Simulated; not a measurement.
# O12Ba4, a composed functional: a self-consistent calculation at fixed positions

Program: an electronic-structure code (development build), plane waves with its own PAW datasets. The cell is a known structure type with other elements put in, at an estimated volume. It was generated, and needn't be a real material.

## Input

Lengths are in Å, energies in eV and positions fractional. Keys for the starting density, mixing and convergence are left out.

```yaml
crystal:
  lattice:
    - [-4.279934, 4.279934, 3.538907]
    - [4.279934, -4.279934, 3.538907]
    - [4.279934, 4.279934, -3.538907]
  atoms:
    - { symbol: O, position: [0.2193, 0.2807, 0.5] }
    - { symbol: O, position: [0.2807, 0.7807, 0.0614] }
    - { symbol: O, position: [0.7807, 0.7193, 0.5] }
    - { symbol: O, position: [0.7193, 0.2193, 0.9386] }
    - { symbol: O, position: [0.0667, 0.2489, 0.3156] }
    - { symbol: O, position: [0.2489, 0.9333, 0.1822] }
    - { symbol: O, position: [0.9333, 0.7511, 0.6844] }
    - { symbol: O, position: [0.7511, 0.0667, 0.8178] }
    - { symbol: O, position: [0.4333, 0.7489, 0.1822] }
    - { symbol: O, position: [0.2511, 0.4333, 0.6844] }
    - { symbol: O, position: [0.5667, 0.2511, 0.8178] }
    - { symbol: O, position: [0.7489, 0.5667, 0.3156] }
    - { symbol: Ba, position: [0.25, 0.25, 0.0] }
    - { symbol: Ba, position: [0.75, 0.75, 0.0] }
    - { symbol: Ba, position: [0.75, 0.25, 0.5] }
    - { symbol: Ba, position: [0.25, 0.75, 0.5] }
kpoints:
  mp_grid: { grid: [4, 4, 3], shift: [0.0, 0.0, 0.0] }
magnetization:
  spin_polarized: false
scf:
  occupations: { method: tetrahedron }
  lower_state_search: "off"
hamiltonian:
  pseudopotentials: { kind: paw }
  xc: { exchange: pbe, correlation: lda }
basis:
  ecutwfc: 420
```

## Result

- Free energy: -30946.5218 eV per cell, -1934.1576 eV per atom (its zero depends on the PAW datasets)
- Valence electrons: 112
- k-points at the start of the run: 17
- Spin: not polarised

Electrons near each atom are the smooth valence density's integral over a sphere (radii in Å: O 0.95, Ba 1.40). The spheres may overlap, only waves up to 11 Å⁻¹ are summed, and the values aren't ionic charges.

| Atom | Electrons |
|---|---|
| O 1 | 6.13 |
| O 2 | 6.13 |
| O 3 | 6.13 |
| O 4 | 6.13 |
| O 5 | 5.91 |
| O 6 | 5.91 |
| O 7 | 5.91 |
| O 8 | 5.91 |
| O 9 | 5.91 |
| O 10 | 5.91 |
| O 11 | 5.91 |
| O 12 | 5.91 |
| Ba 13 | 7.39 |
| Ba 14 | 7.39 |
| Ba 15 | 7.38 |
| Ba 16 | 7.38 |

Long-wave Fourier components of the smooth valence density, as its integral over the cell times exp(-iG·r), in electrons:

| h k l | d, Å | Re | Im |
|---|---|---|---|
| 1 -1 0 | 6.053 | -0.43 | 0.00 |
| 0 0 1 | 6.053 | -0.43 | 0.00 |
| 1 -1 1 | 4.280 | -3.19 | 0.00 |
| 1 -1 -1 | 4.280 | -3.19 | 0.00 |
| 1 1 -1 | 3.539 | 39.7 | 0.00 |
| 2 -1 -1 | 3.367 | -20.3 | 0.00 |
| 0 1 1 | 3.367 | 20.3 | 0.00 |
| 0 1 -2 | 3.367 | -20.3 | 0.00 |
| 1 0 1 | 3.367 | -20.3 | 0.00 |
| 1 0 -2 | 3.367 | 20.3 | 0.00 |
| 1 -2 0 | 3.367 | -20.3 | 0.00 |
| 1 -2 1 | 3.367 | 20.3 | 0.00 |
| 2 -1 0 | 3.367 | 20.3 | 0.00 |
| 0 2 -1 | 3.055 | -0.39 | 0.00 |

This state isn't known to be the ground state.
